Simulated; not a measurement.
# ISb2Se4Mn2, PBE: a self-consistent calculation at fixed positions

Program: an electronic-structure code (development build), plane waves with its own PAW datasets. The cell is a crystal's, with a point defect. It was generated, and needn't be a real material.

## Input

Lengths are in Å, energies in eV and positions fractional. Keys for the starting density, mixing and convergence are left out.

```yaml
crystal:
  lattice:
    - [-0.056104, 4.131289, 0.038469]
    - [6.547986, -2.15822, -0.194526]
    - [0.485195, -0.099408, -10.292054]
  atoms:
    - { symbol: I, position: [0.632505, 0.232289, 0.126145] }
    - { symbol: Sb, position: [0.383931, 0.594149, 0.336962] }
    - { symbol: Sb, position: [0.691709, 0.418959, 0.69227] }
    - { symbol: Se, position: [0.121985, 0.122998, 0.757045] }
    - { symbol: Se, position: [0.91144, 0.873384, 0.265624] }
    - { symbol: Se, position: [0.423192, 0.730313, 0.532071] }
    - { symbol: Se, position: [0.638289, 0.248191, 0.444655] }
    - { symbol: Mn, position: [0.984218, 0.065052, 0.476206], spin: 4.5 }
    - { symbol: Mn, position: [0.992104, 0.974989, 0.977342], spin: 4.5 }
kpoints:
  mp_grid: { grid: [5, 3, 2], shift: [0.5, 0.0, 0.0] }
magnetization:
  spin_polarized: true
scf:
  occupations: { method: fermi_dirac }
hamiltonian:
  pseudopotentials: { kind: paw }
  xc: pbe
total_charge: 2
basis:
  ecutwfc: 420
```

## Result

- Free energy: -50168.5788 eV per cell, -5574.2865 eV per atom (its zero depends on the PAW datasets)
- Energy extrapolated to zero smearing: -50168.5157 eV per cell
- Valence electrons: 139
- k-points at the start of the run: 16
- Spin: collinear
- Total spin moment of the cell: about 9.1 μB

Electrons near each atom are the smooth valence density's integral over a sphere (radii in Å: I 1.40, Sb 1.40, Se 1.40, Mn 1.40). The spheres may overlap, only waves up to 11 Å⁻¹ are summed, and the values aren't ionic charges. The spin moments are the program's own, from other spheres that don't overlap.

| Atom | Electrons | Spin moment, μB |
|---|---|---|
| I 1 | 14.92 | -0.04 |
| Sb 2 | 13.13 | 0.01 |
| Sb 3 | 12.71 | 0.07 |
| Se 4 | 14.92 | -0.01 |
| Se 5 | 14.93 | -0.06 |
| Se 6 | 15.09 | -0.01 |
| Se 7 | 15.05 | -0.03 |
| Mn 8 | 14.13 | 3.64 |
| Mn 9 | 13.60 | 4.21 |

Long-wave Fourier components of the smooth valence density, as its integral over the cell times exp(-iG·r), in electrons:

| h k l | d, Å | Re | Im |
|---|---|---|---|
| 0 0 1 | 10.274 | -31.4 | -12.6 |
| 0 1 0 | 6.503 | 24.3 | -17.2 |
| 0 1 1 | 5.687 | 24.8 | -8.87 |
| 0 1 -1 | 5.321 | -0.51 | -3.77 |
| 0 0 2 | 5.137 | 5.82 | 3.44 |
| 0 1 2 | 4.183 | 5.36 | 6.96 |
| 1 -1 0 | 3.966 | 23.7 | -1.96 |
| 1 0 0 | 3.906 | 3.97 | 15.1 |
| 0 1 -2 | 3.894 | 21.1 | -6.33 |
| 1 -1 -1 | 3.750 | 0.11 | -23.1 |
| 1 0 1 | 3.658 | 27.7 | 8.99 |
| 1 -1 1 | 3.652 | 12.3 | -10.6 |
| 1 0 -1 | 3.644 | 6.19 | -6.26 |
| 0 0 3 | 3.425 | -3.58 | -17.1 |

This state isn't known to be the ground state.
